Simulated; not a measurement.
# Mg4Pb2CdS9, a composed functional: a self-consistent calculation at fixed positions

Program: an electronic-structure code (development build), plane waves with its own PAW datasets. The cell is a known structure type with other elements put in, at an estimated volume. It was generated, and needn't be a real material.

## Input

Lengths are in Å, energies in eV and positions fractional. Keys for the starting density, mixing and convergence are left out.

```yaml
crystal:
  lattice:
    - [0.0, 3.819038, 0.0]
    - [6.263184, -1.909519, 0.0]
    - [2.472787, 0.0, -14.212372]
  atoms:
    - { symbol: Mg, position: [0.74841, 0.49682, 0.87418] }
    - { symbol: Mg, position: [0.25159, 0.50318, 0.12582] }
    - { symbol: Mg, position: [0.34673, 0.69346, 0.56472] }
    - { symbol: Mg, position: [0.65327, 0.30654, 0.43528] }
    - { symbol: Pb, position: [0.04613, 0.09226, 0.68288] }
    - { symbol: Pb, position: [0.95387, 0.90774, 0.31712] }
    - { symbol: Cd, position: [0.0, 0.0, 0.0] }
    - { symbol: S, position: [0.6358, 0.2716, 0.0361] }
    - { symbol: S, position: [0.3642, 0.7284, 0.9639] }
    - { symbol: S, position: [0.1138, 0.2276, 0.844] }
    - { symbol: S, position: [0.8862, 0.7724, 0.156] }
    - { symbol: S, position: [0.0, 0.0, 0.5] }
    - { symbol: S, position: [0.7064, 0.4128, 0.6146] }
    - { symbol: S, position: [0.2936, 0.5872, 0.3854] }
    - { symbol: S, position: [0.4085, 0.817, 0.7266] }
    - { symbol: S, position: [0.5915, 0.183, 0.2734] }
kpoints:
  mp_grid: { grid: [5, 3, 2], shift: [0.5, 0.0, 0.0] }
magnetization:
  spin_polarized: false
scf:
  occupations: { method: fermi_dirac }
  lower_state_search: "off"
hamiltonian:
  pseudopotentials: { kind: paw }
  xc: { exchange: r2scan, correlation: pbe }
basis:
  ecutwfc: 500
```

## Result

- Free energy: -47978.4106 eV per cell, -2998.6507 eV per atom (its zero depends on the PAW datasets)
- Energy extrapolated to zero smearing: -47978.3198 eV per cell
- Valence electrons: 142
- k-points at the start of the run: 16
- Spin: not polarised

Electrons near each atom are the smooth valence density's integral over a sphere (radii in Å: Mg 1.40, Pb 1.40, Cd 1.40, S 1.32). The spheres may overlap, only waves up to 11 Å⁻¹ are summed, and the values aren't ionic charges.

| Atom | Electrons |
|---|---|
| Mg 1 | 8.74 |
| Mg 2 | 8.74 |
| Mg 3 | 8.82 |
| Mg 4 | 8.82 |
| Pb 5 | 11.93 |
| Pb 6 | 11.93 |
| Cd 7 | 18.79 |
| S 8 | 5.32 |
| S 9 | 5.32 |
| S 10 | 5.39 |
| S 11 | 5.39 |
| S 12 | 5.37 |
| S 13 | 5.37 |
| S 14 | 5.37 |
| S 15 | 5.37 |
| S 16 | 5.37 |

Long-wave Fourier components of the smooth valence density, as its integral over the cell times exp(-iG·r), in electrons:

| h k l | d, Å | Re | Im |
|---|---|---|---|
| 0 0 1 | 14.212 | 5.92 | 0.00 |
| 0 0 2 | 7.106 | 16.7 | 0.00 |
| 0 1 0 | 6.170 | 14.0 | 0.00 |
| 0 1 1 | 6.052 | 9.30 | 0.00 |
| 0 1 -1 | 5.336 | -1.93 | 0.00 |
| 0 1 2 | 5.113 | 4.71 | 0.00 |
| 0 0 3 | 4.737 | 21.5 | 0.00 |
| 0 1 -2 | 4.308 | -5.37 | 0.00 |
| 0 1 3 | 4.114 | 25.6 | 0.00 |
| 1 0 0 | 3.648 | 19.2 | 0.00 |
| 1 -1 0 | 3.648 | 19.2 | 0.00 |
| 1 0 1 | 3.578 | 16.1 | 0.00 |
| 1 -1 -1 | 3.578 | 16.1 | 0.00 |
| 0 0 4 | 3.553 | -1.43 | 0.00 |

This state isn't known to be the ground state.
